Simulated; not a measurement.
# SiBH5, a composed functional: a self-consistent calculation at fixed positions

Program: an electronic-structure code (development build), plane waves with its own PAW datasets. The system is an isolated atom, molecule or cluster in a periodic box.

## Input

Lengths are in Å, energies in eV and positions fractional. Keys for the starting density, mixing and convergence are left out.

```yaml
crystal:
  lattice:
    - [13.615815, 0.0, 0.0]
    - [0.0, 13.500933, 0.0]
    - [0.0, 0.0, 12.68]
  atoms:
    - { symbol: Si, position: [0.462617589, 0.465829751, 0.499904876] }
    - { symbol: B, position: [0.554920022, 0.551001084, 0.416958278] }
    - { symbol: H, position: [0.368007602, 0.509889368, 0.488677422] }
    - { symbol: H, position: [0.494799689, 0.462472077, 0.604832554] }
    - { symbol: H, position: [0.462712256, 0.37113903, 0.453453275] }
    - { symbol: H, position: [0.534612866, 0.62886097, 0.396623758] }
    - { symbol: H, position: [0.631992398, 0.517011268, 0.395167446] }
kpoints:
  mp_grid: { grid: [1, 1, 1], shift: [0, 0, 0] }
magnetization:
  spin_polarized: false
scf:
  occupations: { method: fixed }
hamiltonian:
  pseudopotentials: { kind: paw }
  xc:
    exchange: pbe
    correlation: pbe
    exx: { coeff: 0.47, omega: 0.188 }
basis:
  ecutwfc: 420
```

## Result

- Free energy: -871.0912 eV per cell, -124.4416 eV per atom (its zero depends on the PAW datasets)
- Valence electrons: 12
- k-points at the start of the run: 1
- Spin: not polarised

Electrons near each atom are the smooth valence density's integral over a sphere (radii in Å: Si 1.40, B 1.15, H 0.66). The spheres may overlap, only waves up to 11 Å⁻¹ are summed, and the values aren't ionic charges.

| Atom | Electrons |
|---|---|
| Si 1 | 4.27 |
| B 2 | 3.15 |
| H 3 | 0.77 |
| H 4 | 0.77 |
| H 5 | 0.77 |
| H 6 | 0.86 |
| H 7 | 0.81 |

Long-wave Fourier components of the smooth valence density, as its integral over the cell times exp(-iG·r), in electrons:

| h k l | d, Å | Re | Im |
|---|---|---|---|
| 1 0 0 | 13.616 | -10.6 | 0.04 |
| 0 1 0 | 13.501 | -10.6 | 0.04 |
| 0 0 1 | 12.680 | -10.5 | -2.38 |
| 1 1 0 | 9.587 | 8.50 | 0.01 |
| 1 -1 0 | 9.587 | 10.1 | -0.07 |
| 1 0 1 | 9.279 | 10.2 | 2.23 |
| 1 0 -1 | 9.279 | 8.25 | -1.72 |
| 0 1 1 | 9.243 | 10.2 | 2.12 |
| 0 1 -1 | 9.243 | 8.42 | -1.81 |
| 1 1 1 | 7.647 | -9.12 | -1.71 |
| 1 1 -1 | 7.647 | -5.77 | 0.82 |
| 1 -1 1 | 7.647 | -8.91 | -1.96 |
| 1 -1 -1 | 7.647 | -8.74 | 1.89 |
| 2 0 0 | 6.808 | 7.14 | -0.11 |

This state isn't known to be the ground state.
